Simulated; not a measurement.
# OsCrP2Se7, r2SCAN: a self-consistent calculation at fixed positions

Program: an electronic-structure code (development build), plane waves with its own PAW datasets. The cell is a known structure type with other elements put in, then strained and with its atoms displaced. It was generated, and needn't be a real material.

## Input

Lengths are in Å, energies in eV and positions fractional. Keys for the starting density, mixing and convergence are left out.

```yaml
crystal:
  lattice:
    - [4.270013, 4.771799, 0.007692]
    - [4.272065, -4.773645, 0.007714]
    - [0.872882, -0.000176, -6.710562]
  atoms:
    - { symbol: Os, position: [0.897295, 0.093477, 0.999151] }
    - { symbol: Cr, position: [0.495523, 0.512431, 0.501523] }
    - { symbol: P, position: [0.93648, 0.663877, 0.577356] }
    - { symbol: P, position: [0.334501, 0.058804, 0.420305] }
    - { symbol: Se, position: [0.680997, 0.658112, 0.757233] }
    - { symbol: Se, position: [0.369195, 0.320807, 0.243136] }
    - { symbol: Se, position: [0.848325, 0.538631, 0.331679] }
    - { symbol: Se, position: [0.468054, 0.1583, 0.662272] }
    - { symbol: Se, position: [0.176625, 0.545198, 0.726446] }
    - { symbol: Se, position: [0.446715, 0.827879, 0.283375] }
    - { symbol: Se, position: [0.013516, 0.991876, 0.501503] }
kpoints:
  mp_grid: { grid: [3, 3, 3], shift: [0.0, 0.0, 0.5] }
magnetization:
  spin_polarized: false
scf:
  occupations: { method: gaussian, width: 0.0489 }
  lower_state_search: "off"
hamiltonian:
  pseudopotentials: { kind: paw }
  xc: r2scan
basis:
  ecutwfc: 500
```

## Result

- Free energy: -54633.9754 eV per cell, -4966.7250 eV per atom (its zero depends on the PAW datasets)
- Energy extrapolated to zero smearing: -54633.9704 eV per cell
- Valence electrons: 152
- k-points at the start of the run: 14
- Spin: not polarised

Electrons near each atom are the smooth valence density's integral over a sphere (radii in Å: Os 1.40, Cr 1.40, P 1.39, Se 1.40). The spheres may overlap, only waves up to 11 Å⁻¹ are summed, and the values aren't ionic charges.

| Atom | Electrons |
|---|---|
| Os 1 | 14.10 |
| Cr 2 | 13.71 |
| P 3 | 6.21 |
| P 4 | 6.42 |
| Se 5 | 15.47 |
| Se 6 | 15.47 |
| Se 7 | 15.38 |
| Se 8 | 15.36 |
| Se 9 | 15.23 |
| Se 10 | 15.39 |
| Se 11 | 15.47 |

Long-wave Fourier components of the smooth valence density, as its integral over the cell times exp(-iG·r), in electrons:

| h k l | d, Å | Re | Im |
|---|---|---|---|
| 0 0 1 | 6.712 | -38.9 | 0.16 |
| 0 1 0 | 6.338 | -12.3 | 3.12 |
| 1 0 0 | 6.335 | -14.4 | -1.32 |
| 0 1 1 | 4.844 | 5.29 | -13.7 |
| 1 0 1 | 4.843 | 6.89 | 15.3 |
| 1 -1 0 | 4.773 | 25.3 | -7.18 |
| 0 1 -1 | 4.404 | 14.5 | -3.43 |
| 1 0 -1 | 4.403 | 15.3 | 2.89 |
| 1 1 0 | 4.236 | -3.64 | 1.43 |
| 1 -1 1 | 3.890 | -12.9 | 25.3 |
| 1 -1 -1 | 3.890 | -6.86 | 22.5 |
| 1 1 1 | 3.808 | -17.0 | 0.52 |
| 1 1 -1 | 3.393 | 17.0 | 2.82 |
| 0 0 2 | 3.356 | -22.2 | 0.74 |

This state isn't known to be the ground state.
